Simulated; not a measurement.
# Ge2, r2SCAN: a self-consistent calculation at fixed positions

Program: an electronic-structure code (development build), plane waves with its own PAW datasets. The cell is a known structure type with other elements put in, at an estimated volume. It was generated, and needn't be a real material.

## Input

Lengths are in Å, energies in eV and positions fractional. Keys for the starting density, mixing and convergence are left out.

```yaml
crystal:
  lattice:
    - [-0.00456845, 3.6247883, 0.00400862]
    - [3.61456567, -0.00456845, 0.00150386]
    - [1.80381808, 1.8069635, -2.85708221]
  atoms:
    - { symbol: Ge, position: [0.454329, 0.425141, 0.158725] }
    - { symbol: Ge, position: [0.94622, 0.996432, 0.997431] }
kpoints:
  mp_grid: { grid: [6, 6, 6], shift: [0.0, 0.5, 0.5] }
magnetization:
  spin_polarized: false
scf:
  occupations: { method: fermi_dirac }
  lower_state_search: "off"
hamiltonian:
  pseudopotentials: { kind: paw }
  xc: r2scan
basis:
  ecutwfc: 500
```

## Result

- Free energy: -8604.8402 eV per cell, -4302.4201 eV per atom (its zero depends on the PAW datasets)
- Energy extrapolated to zero smearing: -8604.8242 eV per cell
- Valence electrons: 28
- k-points at the start of the run: 108
- Spin: not polarised

Electrons near each atom are the smooth valence density's integral over a sphere (radii in Å: Ge 1.40). The spheres may overlap, only waves up to 11 Å⁻¹ are summed, and the values aren't ionic charges.

| Atom | Electrons |
|---|---|
| Ge 1 | 13.05 |
| Ge 2 | 13.05 |

Long-wave Fourier components of the smooth valence density, as its integral over the cell times exp(-iG·r), in electrons:

| h k l | d, Å | Re | Im |
|---|---|---|---|
| 1 0 0 | 3.065 | -0.15 | 0.48 |
| 1 0 1 | 3.059 | 1.77 | 9.81 |
| 0 1 0 | 3.057 | 1.06 | -4.22 |
| 0 1 1 | 3.054 | 1.32 | 5.31 |
| 0 0 1 | 2.860 | 14.5 | -7.75 |
| 1 -1 0 | 2.563 | 16.9 | 1.12 |
| 1 1 1 | 2.556 | 16.6 | 1.14 |
| 1 -1 -1 | 1.909 | 11.4 | 7.12 |
| 1 1 0 | 1.908 | 11.6 | 7.24 |
| 1 -1 1 | 1.908 | 9.29 | -4.20 |
| 1 1 2 | 1.904 | 8.75 | -3.93 |
| 2 0 1 | 1.812 | 11.2 | 1.52 |
| 0 2 1 | 1.807 | 13.3 | 0.03 |
| 1 0 -1 | 1.689 | 4.08 | -3.94 |

This state isn't known to be the ground state.
